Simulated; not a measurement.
# IrFe, a composed functional: a self-consistent calculation at fixed positions

Program: an electronic-structure code (development build), plane waves with its own PAW datasets. The cell is a known structure type with other elements put in, then strained and with its atoms displaced. It was generated, and needn't be a real material.

## Input

Lengths are in Å, energies in eV and positions fractional. Keys for the starting density, mixing and convergence are left out.

```yaml
crystal:
  lattice:
    - [3.051184, -0.017433, 0.041503]
    - [-0.017433, 3.040558, 0.021602]
    - [0.041503, 0.021602, 3.090965]
  atoms:
    - { symbol: Ir, position: [0.924708, 0.998421, 0.992459] }
    - { symbol: Fe, position: [0.540269, 0.505098, 0.580579] }
kpoints:
  mp_grid: { grid: [6, 6, 6], shift: [0.5, 0.0, 0.5] }
magnetization:
  spin_polarized: false
scf:
  occupations: { method: fermi_dirac }
  lower_state_search: "off"
hamiltonian:
  pseudopotentials: { kind: paw }
  xc: { exchange: { rpbe: 0.56, rpw86: 0.44 }, correlation: pbesol }
basis:
  ecutwfc: 420
```

## Result

- Free energy: -16489.5761 eV per cell, -8244.7881 eV per atom (its zero depends on the PAW datasets)
- Energy extrapolated to zero smearing: -16489.4855 eV per cell
- Valence electrons: 33
- k-points at the start of the run: 108
- Spin: not polarised

Electrons near each atom are the smooth valence density's integral over a sphere (radii in Å: Ir 1.40, Fe 1.40). The spheres may overlap, only waves up to 11 Å⁻¹ are summed, and the values aren't ionic charges.

| Atom | Electrons |
|---|---|
| Ir 1 | 16.02 |
| Fe 2 | 16.06 |

Long-wave Fourier components of the smooth valence density, as its integral over the cell times exp(-iG·r), in electrons:

| h k l | d, Å | Re | Im |
|---|---|---|---|
| 0 0 1 | 3.090 | 0.02 | 6.18 |
| 1 0 0 | 3.050 | -2.23 | 7.55 |
| 0 1 0 | 3.040 | -1.49 | 0.47 |
| 1 0 1 | 2.201 | 12.4 | -2.99 |
| 0 1 1 | 2.183 | 14.4 | -4.29 |
| 1 -1 0 | 2.166 | 14.6 | 0.92 |
| 0 1 -1 | 2.152 | 14.4 | 3.86 |
| 1 0 -1 | 2.142 | 14.4 | 4.86 |
| 1 1 0 | 2.141 | 14.2 | 0.44 |
| 1 1 1 | 1.784 | -1.33 | 7.55 |
| 1 -1 1 | 1.781 | -1.62 | 7.11 |
| 1 -1 -1 | 1.766 | -3.01 | -0.29 |
| 1 1 -1 | 1.736 | -3.17 | 0.21 |
| 0 0 2 | 1.545 | 6.39 | -4.95 |

This state isn't known to be the ground state.
